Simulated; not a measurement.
# Ba2ZnMoO6, r2SCAN +U: a self-consistent calculation at fixed positions

Program: an electronic-structure code (development build), plane waves with its own PAW datasets. The cell is a known structure type with other elements put in, at an estimated volume. It was generated, and needn't be a real material.

## Input

Lengths are in Å, energies in eV and positions fractional. Keys for the starting density, mixing and convergence are left out.

```yaml
crystal:
  lattice:
    - [0.0, 4.033005, 4.033005]
    - [4.033005, 0.0, 4.033005]
    - [4.033005, 4.033005, 0.0]
  atoms:
    - { symbol: Ba, position: [0.25, 0.25, 0.25] }
    - { symbol: Ba, position: [0.75, 0.75, 0.75] }
    - { symbol: Zn, position: [0.5, 0.5, 0.5] }
    - { symbol: Mo, position: [0.0, 0.0, 0.0] }
    - { symbol: O, position: [0.7568, 0.2432, 0.2432] }
    - { symbol: O, position: [0.2432, 0.7568, 0.2432] }
    - { symbol: O, position: [0.2432, 0.7568, 0.7568] }
    - { symbol: O, position: [0.7568, 0.2432, 0.7568] }
    - { symbol: O, position: [0.2432, 0.2432, 0.7568] }
    - { symbol: O, position: [0.7568, 0.7568, 0.2432] }
kpoints:
  mp_grid: { grid: [4, 4, 4], shift: [0.0, 0.0, 0.0] }
magnetization:
  spin_polarized: false
scf:
  occupations: { method: fermi_dirac }
  lower_state_search: "off"
hamiltonian:
  pseudopotentials: { kind: paw }
  xc: r2scan
  hubbard:
    projectors: all-electron-ortho-atomic
    sites: [{ species: Zn, l: d, u_eff: 7.49 }]
basis:
  ecutwfc: 500
```

## Result

- Free energy: -23643.7070 eV per cell, -2364.3707 eV per atom (its zero depends on the PAW datasets)
- Energy extrapolated to zero smearing: -23643.7070 eV per cell
- Valence electrons: 82
- k-points at the start of the run: 8
- Spin: not polarised

Electrons near each atom are the smooth valence density's integral over a sphere (radii in Å: Ba 1.40, Zn 1.40, Mo 1.40, O 0.95). The spheres may overlap, only waves up to 11 Å⁻¹ are summed, and the values aren't ionic charges.

| Atom | Electrons |
|---|---|
| Ba 1 | 7.38 |
| Ba 2 | 7.38 |
| Zn 3 | 11.65 |
| Mo 4 | 13.33 |
| O 5 | 5.74 |
| O 6 | 5.74 |
| O 7 | 5.74 |
| O 8 | 5.74 |
| O 9 | 5.74 |
| O 10 | 5.74 |

Eigenvalues of the Hubbard occupation matrices (for one spin):

- Zn 3 3d: 1.00 1.00 1.00 1.00 1.00

Long-wave Fourier components of the smooth valence density, as its integral over the cell times exp(-iG·r), in electrons:

| h k l | d, Å | Re | Im |
|---|---|---|---|
| 0 0 1 | 4.657 | 1.68 | 0.00 |
| 0 1 0 | 4.657 | 1.68 | 0.00 |
| 1 0 0 | 4.657 | 1.68 | 0.00 |
| 1 1 1 | 4.657 | 1.68 | 0.00 |
| 0 1 1 | 4.033 | 18.9 | 0.00 |
| 1 0 1 | 4.033 | 18.9 | 0.00 |
| 1 1 0 | 4.033 | 18.9 | 0.00 |
| 0 1 -1 | 2.852 | 12.7 | 0.00 |
| 1 0 -1 | 2.852 | 12.7 | 0.00 |
| 1 1 2 | 2.852 | 12.7 | 0.00 |
| 1 2 1 | 2.852 | 12.7 | 0.00 |
| 1 -1 0 | 2.852 | 12.7 | 0.00 |
| 2 1 1 | 2.852 | 12.7 | 0.00 |
| 1 1 -1 | 2.432 | -1.99 | 0.00 |

This state isn't known to be the ground state.
